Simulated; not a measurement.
# Li2Sm4Pb8, r2SCAN: a self-consistent calculation at fixed positions

Program: an electronic-structure code (development build), plane waves with its own PAW datasets. The cell is a known structure type with other elements put in, at an estimated volume. It was generated, and needn't be a real material.

## Input

Lengths are in Å, energies in eV and positions fractional. Keys for the starting density, mixing and convergence are left out.

```yaml
crystal:
  lattice:
    - [0.0, 5.852752, 5.852752]
    - [5.852752, 0.0, 5.852752]
    - [5.852752, 5.852752, 0.0]
  atoms:
    - { symbol: Li, position: [0.0, 0.0, 0.0] }
    - { symbol: Li, position: [0.25, 0.25, 0.25] }
    - { symbol: Sm, position: [0.625, 0.625, 0.625] }
    - { symbol: Sm, position: [0.125, 0.625, 0.625] }
    - { symbol: Sm, position: [0.625, 0.625, 0.125] }
    - { symbol: Sm, position: [0.625, 0.125, 0.625] }
    - { symbol: Pb, position: [0.39, 0.39, 0.39] }
    - { symbol: Pb, position: [0.42, 0.86, 0.86] }
    - { symbol: Pb, position: [0.39, 0.39, 0.83] }
    - { symbol: Pb, position: [0.86, 0.42, 0.86] }
    - { symbol: Pb, position: [0.83, 0.39, 0.39] }
    - { symbol: Pb, position: [0.86, 0.86, 0.86] }
    - { symbol: Pb, position: [0.39, 0.83, 0.39] }
    - { symbol: Pb, position: [0.86, 0.86, 0.42] }
kpoints:
  mp_grid: { grid: [3, 3, 3], shift: [0.0, 0.0, 0.0] }
magnetization:
  spin_polarized: false
scf:
  occupations: { method: fermi_dirac, width: 0.0457 }
  lower_state_search: standard
hamiltonian:
  pseudopotentials: { kind: paw }
  xc: r2scan
basis:
  ecutwfc: 500
```

## Result

- Free energy: -128778.6948 eV per cell, -9198.4782 eV per atom (its zero depends on the PAW datasets)
- Energy extrapolated to zero smearing: -128778.6519 eV per cell
- Valence electrons: 182
- k-points at the start of the run: 14 (the crystal's symmetry wasn't imposed)
- Spin: not polarised

Electrons near each atom are the smooth valence density's integral over a sphere (radii in Å: Li 1.40, Sm 1.40, Pb 1.40). The spheres may overlap, only waves up to 11 Å⁻¹ are summed, and the values aren't ionic charges.

| Atom | Electrons |
|---|---|
| Li 1 | 2.48 |
| Li 2 | 2.48 |
| Sm 3 | 14.22 |
| Sm 4 | 14.22 |
| Sm 5 | 14.22 |
| Sm 6 | 14.22 |
| Pb 7 | 12.29 |
| Pb 8 | 12.29 |
| Pb 9 | 12.29 |
| Pb 10 | 12.29 |
| Pb 11 | 12.29 |
| Pb 12 | 12.29 |
| Pb 13 | 12.29 |
| Pb 14 | 12.29 |

Long-wave Fourier components of the smooth valence density, as its integral over the cell times exp(-iG·r), in electrons:

| h k l | d, Å | Re | Im |
|---|---|---|---|
| 0 0 1 | 6.758 | -26.7 | 26.7 |
| 0 1 0 | 6.758 | -26.7 | 26.7 |
| 1 0 0 | 6.758 | -26.7 | 26.7 |
| 1 1 1 | 6.758 | -26.7 | -26.7 |
| 0 1 -1 | 4.138 | 6.83 | 0.00 |
| 1 0 -1 | 4.138 | 6.83 | 0.00 |
| 1 1 2 | 4.138 | 6.83 | 0.00 |
| 1 2 1 | 4.138 | 6.83 | 0.00 |
| 1 -1 0 | 4.138 | 6.83 | 0.00 |
| 2 1 1 | 4.138 | 6.83 | 0.00 |
| 0 1 2 | 3.529 | 13.5 | 13.5 |
| 0 2 1 | 3.529 | 13.5 | 13.5 |
| 1 0 2 | 3.529 | 13.5 | 13.5 |
| 1 2 2 | 3.529 | 13.5 | -13.5 |

This state isn't known to be the ground state.
